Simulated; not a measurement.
# GeMg2, PBE: a self-consistent calculation at fixed positions

Program: an electronic-structure code (development build), plane waves with its own PAW datasets. The cell is strained, with displaced atoms. It was generated, and needn't be a real material.

## Input

Lengths are in Å, energies in eV and positions fractional. Keys for the starting density, mixing and convergence are left out.

```yaml
crystal:
  lattice:
    - [0.021452, 3.172472, 3.209543]
    - [3.14203, -0.017093, 3.248089]
    - [3.185588, 3.254575, -0.060651]
  atoms:
    - { symbol: Ge, position: [0.937956, 0.07882, 0.920878] }
    - { symbol: Mg, position: [0.223583, 0.202733, 0.379368] }
    - { symbol: Mg, position: [0.805819, 0.75045, 0.756417] }
kpoints:
  mp_grid: { grid: [5, 5, 5], shift: [0.5, 0.5, 0.0] }
magnetization:
  spin_polarized: false
scf:
  occupations: { method: fermi_dirac }
  lower_state_search: "off"
hamiltonian:
  pseudopotentials: { kind: paw }
  xc: pbe
basis:
  ecutwfc: 420
```

## Result

- Free energy: -8141.1704 eV per cell, -2713.7235 eV per atom (its zero depends on the PAW datasets)
- Energy extrapolated to zero smearing: -8141.1646 eV per cell
- Valence electrons: 34
- k-points at the start of the run: 63
- Spin: not polarised

Electrons near each atom are the smooth valence density's integral over a sphere (radii in Å: Ge 1.40, Mg 1.40). The spheres may overlap, only waves up to 11 Å⁻¹ are summed, and the values aren't ionic charges.

| Atom | Electrons |
|---|---|
| Ge 1 | 13.26 |
| Mg 2 | 9.27 |
| Mg 3 | 9.09 |

Long-wave Fourier components of the smooth valence density, as its integral over the cell times exp(-iG·r), in electrons:

| h k l | d, Å | Re | Im |
|---|---|---|---|
| 0 0 1 | 3.778 | 4.33 | 7.79 |
| 0 1 0 | 3.710 | 11.9 | -4.87 |
| 1 1 1 | 3.687 | 9.75 | 4.32 |
| 1 0 0 | 3.653 | 13.9 | 3.78 |
| 1 1 0 | 3.258 | -3.21 | -1.83 |
| 1 0 1 | 3.220 | -6.15 | 15.1 |
| 0 1 1 | 3.152 | -3.44 | 3.93 |
| 0 1 -1 | 2.326 | 13.4 | -0.96 |
| 1 1 2 | 2.276 | 13.0 | -2.10 |
| 1 0 -1 | 2.273 | 17.2 | 2.26 |
| 1 2 1 | 2.258 | 19.7 | -3.49 |
| 2 1 1 | 2.256 | 16.2 | 0.28 |
| 1 -1 0 | 2.230 | 16.9 | 3.19 |
| 1 1 -1 | 1.980 | 13.0 | -0.24 |

This state isn't known to be the ground state.
